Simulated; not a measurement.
# Au4Pb2P4, PBE: a self-consistent calculation at fixed positions

Program: an electronic-structure code (development build), plane waves with its own PAW datasets. The cell is a crystal's, with a point defect. It was generated, and needn't be a real material.

## Input

Lengths are in Å, energies in eV and positions fractional. Keys for the starting density, mixing and convergence are left out.

```yaml
crystal:
  lattice:
    - [3.281715, -0.009146, 0.000583]
    - [1.656925, -5.668162, 0.025523]
    - [-0.00202, 0.049784, -11.224045]
  atoms:
    - { symbol: Au, position: [0.249828, 0.539361, 0.748602] }
    - { symbol: Au, position: [0.785492, 0.453832, 0.255732] }
    - { symbol: Au, position: [0.988746, 0.01033, 0.002516] }
    - { symbol: Pb, position: [0.953158, 0.004629, 0.48885] }
    - { symbol: Pb, position: [0.452838, 0.048026, 0.747881] }
    - { symbol: Au, position: [0.572239, 0.940532, 0.262577] }
    - { symbol: P, position: [0.218447, 0.589577, 0.963554] }
    - { symbol: P, position: [0.779841, 0.409099, 0.454381] }
    - { symbol: P, position: [0.770506, 0.418904, 0.049648] }
    - { symbol: P, position: [0.242828, 0.607397, 0.532978] }
kpoints:
  mp_grid: { grid: [6, 3, 2], shift: [0.0, 0.0, 0.5] }
magnetization:
  spin_polarized: true
scf:
  occupations: { method: gaussian, width: 0.0235 }
hamiltonian:
  pseudopotentials: { kind: paw }
  xc: pbe
total_charge: 1
basis:
  ecutwfc: 420
```

## Result

- Free energy: -79442.9531 eV per cell, -7944.2953 eV per atom (its zero depends on the PAW datasets)
- Energy extrapolated to zero smearing: -79442.9528 eV per cell
- Valence electrons: 123
- k-points at the start of the run: 18
- Spin: collinear, with every site's spin moment under 0.01 μB

Electrons near each atom are the smooth valence density's integral over a sphere (radii in Å: Au 1.40, Pb 1.40, P 1.39). The spheres may overlap, only waves up to 11 Å⁻¹ are summed, and the values aren't ionic charges.

| Atom | Electrons |
|---|---|
| Au 1 | 17.84 |
| Au 2 | 17.97 |
| Au 3 | 17.81 |
| Pb 4 | 12.32 |
| Pb 5 | 11.92 |
| Au 6 | 17.61 |
| P 7 | 4.97 |
| P 8 | 5.26 |
| P 9 | 5.09 |
| P 10 | 5.07 |

Long-wave Fourier components of the smooth valence density, as its integral over the cell times exp(-iG·r), in electrons:

| h k l | d, Å | Re | Im |
|---|---|---|---|
| 0 0 1 | 11.224 | 2.59 | -6.95 |
| 0 1 0 | 5.663 | 9.96 | 1.04 |
| 0 0 2 | 5.612 | -19.9 | 4.25 |
| 0 1 -1 | 5.074 | 5.37 | 3.91 |
| 0 1 1 | 5.038 | 2.80 | -6.18 |
| 0 1 -2 | 4.004 | 21.5 | -4.42 |
| 0 1 2 | 3.969 | 20.6 | -0.45 |
| 0 0 3 | 3.741 | 10.1 | 0.88 |
| 1 1 0 | 3.157 | 6.89 | 2.60 |
| 1 0 0 | 3.147 | 4.99 | 5.92 |
| 0 1 -3 | 3.134 | 9.01 | -2.22 |
| 0 1 3 | 3.109 | 2.92 | 2.31 |
| 1 1 -1 | 3.041 | 28.9 | -7.04 |
| 1 1 1 | 3.037 | -18.7 | 4.15 |

This state isn't known to be the ground state.
